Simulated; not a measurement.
# F6Ag2Cs2, PBE: a self-consistent calculation at fixed positions

Program: an electronic-structure code (development build), plane waves with its own PAW datasets. The cell is a crystal's, with a point defect. It was generated, and needn't be a real material.

## Input

Lengths are in Å, energies in eV and positions fractional. Keys for the starting density, mixing and convergence are left out.

```yaml
crystal:
  lattice:
    - [-3.412181, 3.23756, 4.406195]
    - [3.181075, -3.250646, 4.240147]
    - [3.390563, 3.229028, -4.416161]
  atoms:
    - { symbol: F, position: [0.717566, 0.222901, 0.958382] }
    - { symbol: Ag, position: [0.241328, 0.271673, 0.512063] }
    - { symbol: F, position: [0.256808, 0.773964, 0.036807] }
    - { symbol: F, position: [0.765606, 0.743622, 0.509709] }
    - { symbol: Ag, position: [0.491665, 0.984113, 0.487393] }
    - { symbol: F, position: [0.004834, 0.506225, 0.494621] }
    - { symbol: Cs, position: [0.250175, 0.243037, 0.991229] }
    - { symbol: Cs, position: [0.751375, 0.752007, 0.008491] }
    - { symbol: F, position: [0.737258, 0.244693, 0.497749] }
    - { symbol: F, position: [0.241534, 0.749115, 0.48682] }
kpoints:
  mp_grid: { grid: [4, 4, 4], shift: [0.0, 0.0, 0.0] }
magnetization:
  spin_polarized: false
scf:
  occupations: { method: fermi_dirac }
  lower_state_search: "off"
hamiltonian:
  pseudopotentials: { kind: paw }
  xc: pbe
basis:
  ecutwfc: 420
```

## Result

- Free energy: -31370.0143 eV per cell, -3137.0014 eV per atom (its zero depends on the PAW datasets)
- Energy extrapolated to zero smearing: -31369.9532 eV per cell
- Valence electrons: 98
- k-points at the start of the run: 36
- Spin: not polarised

Electrons near each atom are the smooth valence density's integral over a sphere (radii in Å: F 0.96, Ag 1.40, Cs 1.40). The spheres may overlap, only waves up to 11 Å⁻¹ are summed, and the values aren't ionic charges.

| Atom | Electrons |
|---|---|
| F 1 | 6.59 |
| Ag 2 | 17.97 |
| F 3 | 6.61 |
| F 4 | 6.60 |
| Ag 5 | 18.07 |
| F 6 | 6.50 |
| Cs 7 | 6.69 |
| Cs 8 | 6.69 |
| F 9 | 6.58 |
| F 10 | 6.58 |

Long-wave Fourier components of the smooth valence density, as its integral over the cell times exp(-iG·r), in electrons:

| h k l | d, Å | Re | Im |
|---|---|---|---|
| 1 0 -1 | 5.366 | 8.99 | 9.67 |
| 0 1 -1 | 5.185 | -10.1 | 8.85 |
| 1 0 0 | 5.168 | -9.80 | -10.8 |
| 0 1 0 | 5.097 | 9.62 | -7.59 |
| 1 -1 0 | 4.622 | -14.8 | 0.90 |
| 0 0 1 | 4.591 | -33.4 | -0.27 |
| 1 1 -1 | 4.319 | 32.8 | 0.79 |
| 1 -1 -1 | 3.282 | 7.52 | -5.57 |
| 1 -1 1 | 3.233 | 6.91 | 0.37 |
| 2 0 -1 | 3.213 | -6.68 | 1.12 |
| 1 1 -2 | 3.210 | -22.0 | 0.03 |
| 0 2 -1 | 3.102 | -6.25 | -2.89 |
| 1 1 0 | 3.085 | -21.1 | 1.67 |
| 2 -1 -1 | 2.819 | -13.8 | 6.47 |

This state isn't known to be the ground state.
